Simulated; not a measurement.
# YbGe2Pt2, PBE: a self-consistent calculation at fixed positions

Program: an electronic-structure code (development build), plane waves with its own PAW datasets. The cell is a known structure type with other elements put in, then strained and with its atoms displaced. It was generated, and needn't be a real material.

## Input

Lengths are in Å, energies in eV and positions fractional. Keys for the starting density, mixing and convergence are left out.

```yaml
crystal:
  lattice:
    - [0.025572, 4.250641, 0.07049]
    - [4.265979, 0.025572, 0.081308]
    - [2.05087, 2.055829, -4.923311]
  atoms:
    - { symbol: Yb, position: [0.010425, 0.99244, 0.003005] }
    - { symbol: Ge, position: [0.360933, 0.387641, 0.246816] }
    - { symbol: Ge, position: [0.628354, 0.629568, 0.747454] }
    - { symbol: Pt, position: [0.744342, 0.245938, 0.49241] }
    - { symbol: Pt, position: [0.250138, 0.743393, 0.500595] }
kpoints:
  mp_grid: { grid: [5, 5, 4], shift: [0.5, 0.5, 0.0] }
magnetization:
  spin_polarized: false
scf:
  occupations: { method: fermi_dirac }
  lower_state_search: "off"
hamiltonian:
  pseudopotentials: { kind: paw }
  xc: pbe
basis:
  ecutwfc: 420
```

## Result

- Free energy: -47434.4708 eV per cell, -9486.8942 eV per atom (its zero depends on the PAW datasets)
- Energy extrapolated to zero smearing: -47434.3800 eV per cell
- Valence electrons: 88
- k-points at the start of the run: 51
- Spin: not polarised

Electrons near each atom are the smooth valence density's integral over a sphere (radii in Å: Yb 1.40, Ge 1.40, Pt 1.40). The spheres may overlap, only waves up to 11 Å⁻¹ are summed, and the values aren't ionic charges.

| Atom | Electrons |
|---|---|
| Yb 1 | 22.00 |
| Ge 2 | 13.46 |
| Ge 3 | 13.43 |
| Pt 4 | 17.24 |
| Pt 5 | 17.26 |

Long-wave Fourier components of the smooth valence density, as its integral over the cell times exp(-iG·r), in electrons:

| h k l | d, Å | Re | Im |
|---|---|---|---|
| 0 0 1 | 4.995 | -9.22 | -1.04 |
| 0 1 0 | 3.976 | 2.59 | 1.76 |
| 1 0 0 | 3.957 | 3.56 | -1.75 |
| 0 1 1 | 3.869 | 3.06 | 1.05 |
| 1 0 1 | 3.865 | 3.42 | -2.38 |
| 1 1 1 | 3.026 | 14.0 | -2.27 |
| 1 -1 0 | 2.993 | 13.7 | 0.20 |
| 0 1 -1 | 2.674 | 28.2 | 0.13 |
| 1 0 -1 | 2.663 | 28.4 | -0.50 |
| 1 1 0 | 2.648 | 33.7 | 0.72 |
| 1 0 2 | 2.580 | 25.1 | -0.81 |
| 0 1 2 | 2.577 | 28.3 | -0.02 |
| 1 -1 1 | 2.571 | 34.6 | -1.70 |
| 1 -1 -1 | 2.563 | 31.7 | -2.20 |

This state isn't known to be the ground state.
